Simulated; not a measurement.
# AsY, r2SCAN with spin-orbit coupling: a self-consistent calculation at fixed positions

Program: an electronic-structure code (development build), plane waves with its own PAW datasets. The cell is a known structure type with other elements put in, at an estimated volume. It was generated, and needn't be a real material.

## Input

Lengths are in Å, energies in eV and positions fractional. Keys for the starting density, mixing and convergence are left out.

```yaml
crystal:
  lattice:
    - [0.0, 2.949446, 2.949446]
    - [2.949446, 0.0, 2.949446]
    - [2.949446, 2.949446, 0.0]
  atoms:
    - { symbol: As, position: [0.0, 0.0, 0.0] }
    - { symbol: "Y", position: [0.5, 0.5, 0.5] }
kpoints:
  mp_grid: { grid: [5, 5, 5], shift: [0.0, 0.0, 0.0] }
magnetization:
  noncollinear: true
  spin_orbit: true
scf:
  occupations: { method: fermi_dirac }
hamiltonian:
  pseudopotentials: { kind: paw_fr }
  xc: r2scan
basis:
  ecutwfc: 500
```

## Result

- Free energy: -8720.2489 eV per cell, -4360.1245 eV per atom (its zero depends on the PAW datasets)
- Energy extrapolated to zero smearing: -8720.2446 eV per cell
- Valence electrons: 26
- k-points at the start of the run: 10
- Spin: spinor wavefunctions, with every site's spin moment under 0.01 μB

Electrons near each atom are the smooth valence density's integral over a sphere (radii in Å: As 1.40, Y 1.40). The spheres may overlap, only waves up to 11 Å⁻¹ are summed, and the values aren't ionic charges.

| Atom | Electrons |
|---|---|
| As 1 | 14.26 |
| Y 2 | 8.77 |

Long-wave Fourier components of the smooth valence density, as its integral over the cell times exp(-iG·r), in electrons:

| h k l | d, Å | Re | Im |
|---|---|---|---|
| 0 0 1 | 3.406 | 5.06 | 0.00 |
| 0 1 0 | 3.406 | 5.06 | 0.00 |
| 1 0 0 | 3.406 | 5.06 | 0.00 |
| 1 1 1 | 3.406 | 5.06 | 0.00 |
| 0 1 1 | 2.949 | 15.1 | 0.00 |
| 1 0 1 | 2.949 | 15.1 | 0.00 |
| 1 1 0 | 2.949 | 15.1 | 0.00 |
| 0 1 -1 | 2.086 | 10.5 | 0.00 |
| 1 0 -1 | 2.086 | 10.5 | 0.00 |
| 1 1 2 | 2.086 | 10.5 | 0.00 |
| 1 2 1 | 2.086 | 10.5 | 0.00 |
| 1 -1 0 | 2.086 | 10.5 | 0.00 |
| 2 1 1 | 2.086 | 10.5 | 0.00 |
| 0 1 2 | 1.779 | 4.00 | 0.00 |

This state isn't known to be the ground state.
